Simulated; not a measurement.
# Ru4Fe2Sn2, a composed functional: a self-consistent calculation at fixed positions

Program: an electronic-structure code (development build), plane waves with its own PAW datasets. The cell is a crystal's, with a point defect. It was generated, and needn't be a real material.

## Input

Lengths are in Å, energies in eV and positions fractional. Keys for the starting density, mixing and convergence are left out.

```yaml
crystal:
  lattice:
    - [-3.495637, 6.373684, 3.004813]
    - [3.208258, -0.115976, 2.949386]
    - [3.205576, 3.098458, -0.113294]
  atoms:
    - { symbol: Ru, position: [0.995793, 0.055083, 0.986619] }
    - { symbol: Fe, position: [0.496431, 0.515865, 0.958386] }
    - { symbol: Sn, position: [0.271644, 0.742072, 0.500866] }
    - { symbol: Sn, position: [0.744816, 0.253697, 0.531451] }
    - { symbol: Ru, position: [0.142766, 0.390512, 0.282347] }
    - { symbol: Ru, position: [0.634194, 0.892046, 0.265421] }
    - { symbol: Ru, position: [0.389104, 0.115257, 0.738088] }
    - { symbol: Fe, position: [0.856982, 0.608012, 0.768538] }
kpoints:
  mp_grid: { grid: [3, 5, 5], shift: [0.5, 0.0, 0.5] }
magnetization:
  spin_polarized: false
scf:
  occupations: { method: cold, width: 0.0185 }
  lower_state_search: "off"
hamiltonian:
  pseudopotentials: { kind: paw }
  xc:
    exchange: { pbe: { weight: 1.0, kappa: 0.491, mu: 0.1916 } }
    correlation: { pbe: { weight: 1.0, beta: 0.0895 } }
basis:
  ecutwfc: 420
```

## Result

- Free energy: -44270.6936 eV per cell, -5533.8367 eV per atom (its zero depends on the PAW datasets)
- Energy extrapolated to zero smearing: -44270.6937 eV per cell
- Valence electrons: 124
- k-points at the start of the run: 38
- Spin: not polarised

Electrons near each atom are the smooth valence density's integral over a sphere (radii in Å: Ru 1.40, Fe 1.40, Sn 1.40). The spheres may overlap, only waves up to 11 Å⁻¹ are summed, and the values aren't ionic charges.

| Atom | Electrons |
|---|---|
| Ru 1 | 14.99 |
| Fe 2 | 15.70 |
| Sn 3 | 12.62 |
| Sn 4 | 12.56 |
| Ru 5 | 15.14 |
| Ru 6 | 15.19 |
| Ru 7 | 15.20 |
| Fe 8 | 15.63 |

Long-wave Fourier components of the smooth valence density, as the integral over the cell of the density times exp(-iG·r), in electrons:

| h k l | d, Å | Re | Im |
|---|---|---|---|
| 1 0 0 | 7.419 | -5.00 | 2.04 |
| 1 0 1 | 3.816 | -3.05 | 0.13 |
| 0 1 1 | 3.796 | -0.19 | -4.51 |
| 2 0 0 | 3.709 | 0.54 | 4.31 |
| 0 1 0 | 3.679 | -4.02 | -2.22 |
| 0 0 1 | 3.674 | 1.87 | 7.67 |
| 1 -1 0 | 3.670 | 2.20 | 5.59 |
| 1 1 1 | 3.497 | 13.7 | -0.42 |
| 1 -1 -1 | 3.274 | -3.65 | -0.71 |
| 2 0 1 | 3.168 | -3.00 | 7.61 |
| 1 1 0 | 3.017 | -2.95 | -3.22 |
| 2 -1 0 | 3.002 | 5.58 | 2.02 |
| 1 0 -1 | 2.938 | 5.06 | 4.33 |
| 2 1 1 | 2.768 | 2.38 | -5.18 |

This state isn't known to be the ground state. Spin polarisation was switched off, and a magnetic state may lie much lower.
